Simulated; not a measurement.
# O7Mg2P2, a composed functional: a self-consistent calculation at fixed positions

Program: an electronic-structure code (development build), plane waves with its own PAW datasets. The cell is strained, with displaced atoms. It was generated, and needn't be a real material.

## Input

Lengths are in Å, energies in eV and positions fractional. Keys for the starting density, mixing and convergence are left out.

```yaml
crystal:
  lattice:
    - [3.229943, 4.292153, -0.117598]
    - [3.147645, -4.227646, 0.047271]
    - [1.125579, 0.098009, -4.357314]
  atoms:
    - { symbol: O, position: [0.005597, 0.997934, 0.005966] }
    - { symbol: O, position: [0.408076, 0.078782, 0.274566] }
    - { symbol: O, position: [0.927165, 0.612501, 0.699779] }
    - { symbol: O, position: [0.642209, 0.964782, 0.71758] }
    - { symbol: O, position: [0.065773, 0.381269, 0.306546] }
    - { symbol: Mg, position: [0.317232, 0.705329, 0.495766] }
    - { symbol: Mg, position: [0.686147, 0.287915, 0.494758] }
    - { symbol: P, position: [0.213909, 0.223577, 0.133473] }
    - { symbol: P, position: [0.783662, 0.783913, 0.896178] }
    - { symbol: O, position: [0.405154, 0.398205, 0.786287] }
    - { symbol: O, position: [0.593586, 0.596103, 0.259216] }
kpoints:
  mp_grid: { grid: [4, 4, 4], shift: [0.5, 0.0, 0.5] }
magnetization:
  spin_polarized: false
scf:
  occupations: { method: fermi_dirac }
  lower_state_search: "off"
hamiltonian:
  pseudopotentials: { kind: paw }
  xc:
    exchange: { pbe: { weight: 1.0, kappa: 0.955, mu: 0.2549 } }
    correlation: pbe
basis:
  ecutwfc: 420
```

## Result

- Free energy: -9388.2742 eV per cell, -853.4795 eV per atom (its zero depends on the PAW datasets)
- Energy extrapolated to zero smearing: -9388.2742 eV per cell
- Valence electrons: 72
- k-points at the start of the run: 32
- Spin: not polarised

Electrons near each atom are the smooth valence density's integral over a sphere (radii in Å: O 0.95, Mg 1.40, P 1.39). The spheres may overlap, only waves up to 11 Å⁻¹ are summed, and the values aren't ionic charges.

| Atom | Electrons |
|---|---|
| O 1 | 6.02 |
| O 2 | 5.87 |
| O 3 | 5.87 |
| O 4 | 5.90 |
| O 5 | 5.99 |
| Mg 6 | 9.67 |
| Mg 7 | 10.11 |
| P 8 | 8.43 |
| P 9 | 7.95 |
| O 10 | 5.82 |
| O 11 | 5.79 |

Long-wave Fourier components of the smooth valence density, as its integral over the cell times exp(-iG·r), in electrons:

| h k l | d, Å | Re | Im |
|---|---|---|---|
| 1 0 0 | 5.011 | -7.29 | 1.39 |
| 0 1 0 | 4.968 | -4.73 | -1.80 |
| 0 0 1 | 4.342 | -11.5 | -1.09 |
| 1 -1 0 | 4.257 | -0.56 | 0.24 |
| 1 0 1 | 3.746 | 1.52 | -0.05 |
| 0 1 1 | 3.623 | 2.81 | 0.25 |
| 1 -1 1 | 3.101 | 21.0 | -0.93 |
| 1 1 0 | 3.079 | 1.97 | 2.32 |
| 0 1 -1 | 3.002 | 14.1 | -0.58 |
| 1 -1 -1 | 2.982 | 20.0 | -0.94 |
| 1 0 -1 | 2.956 | 14.7 | -2.11 |
| 1 1 1 | 2.892 | -21.3 | 0.93 |
| 2 -1 0 | 2.586 | 7.55 | -0.36 |
| 1 -2 0 | 2.568 | 4.95 | -0.70 |

This state isn't known to be the ground state.
